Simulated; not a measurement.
# HgOs, PBE: a self-consistent calculation at fixed positions

Program: an electronic-structure code (development build), plane waves with its own PAW datasets. The cell is a known structure type with other elements put in, then strained and with its atoms displaced. It was generated, and needn't be a real material.

## Input

Lengths are in Å, energies in eV and positions fractional. Keys for the starting density, mixing and convergence are left out.

```yaml
crystal:
  lattice:
    - [2.951601, 0.02197, 0.016228]
    - [0.02197, 2.970927, 0.003422]
    - [0.019854, 0.004186, 3.561905]
  atoms:
    - { symbol: Hg, position: [0.014199, 0.027287, 0.987725] }
    - { symbol: Os, position: [0.596885, 0.389278, 0.606892], spin: 2.0 }
kpoints:
  mp_grid: { grid: [6, 6, 5], shift: [0.5, 0.5, 0.0] }
magnetization:
  spin_polarized: true
scf:
  occupations: { method: cold, width: 0.2137 }
hamiltonian:
  pseudopotentials: { kind: paw }
  xc: pbe
basis:
  ecutwfc: 420
```

## Result

- Free energy: -25191.4425 eV per cell, -12595.7213 eV per atom (its zero depends on the PAW datasets)
- Energy extrapolated to zero smearing: -25191.4437 eV per cell
- Valence electrons: 36
- k-points at the start of the run: 90
- Spin: collinear, with every site's spin moment under 0.01 μB

Electrons near each atom are the smooth valence density's integral over a sphere (radii in Å: Hg 1.40, Os 1.40). The spheres may overlap, only waves up to 11 Å⁻¹ are summed, and the values aren't ionic charges.

| Atom | Electrons |
|---|---|
| Hg 1 | 19.54 |
| Os 2 | 15.46 |

Long-wave Fourier components of the smooth valence density, as its integral over the cell times exp(-iG·r), in electrons:

| h k l | d, Å | Re | Im |
|---|---|---|---|
| 0 0 1 | 3.562 | 5.74 | 7.73 |
| 0 1 0 | 2.971 | 5.26 | -7.93 |
| 1 0 0 | 2.951 | 4.88 | 4.06 |
| 1 0 1 | 2.285 | 11.2 | -6.28 |
| 0 1 1 | 2.284 | 15.7 | -0.74 |
| 0 1 -1 | 2.279 | 10.3 | 3.99 |
| 1 0 -1 | 2.260 | 15.3 | -1.11 |
| 1 1 0 | 2.109 | 13.7 | -1.66 |
| 1 -1 0 | 2.078 | 9.59 | -4.62 |
| 1 1 1 | 1.823 | 2.92 | 1.19 |
| 1 1 -1 | 1.808 | 3.09 | -5.07 |
| 1 -1 1 | 1.800 | 8.03 | 4.85 |
| 1 -1 -1 | 1.790 | 3.06 | 2.47 |
| 0 0 2 | 1.781 | 7.10 | -2.94 |

This state isn't known to be the ground state.
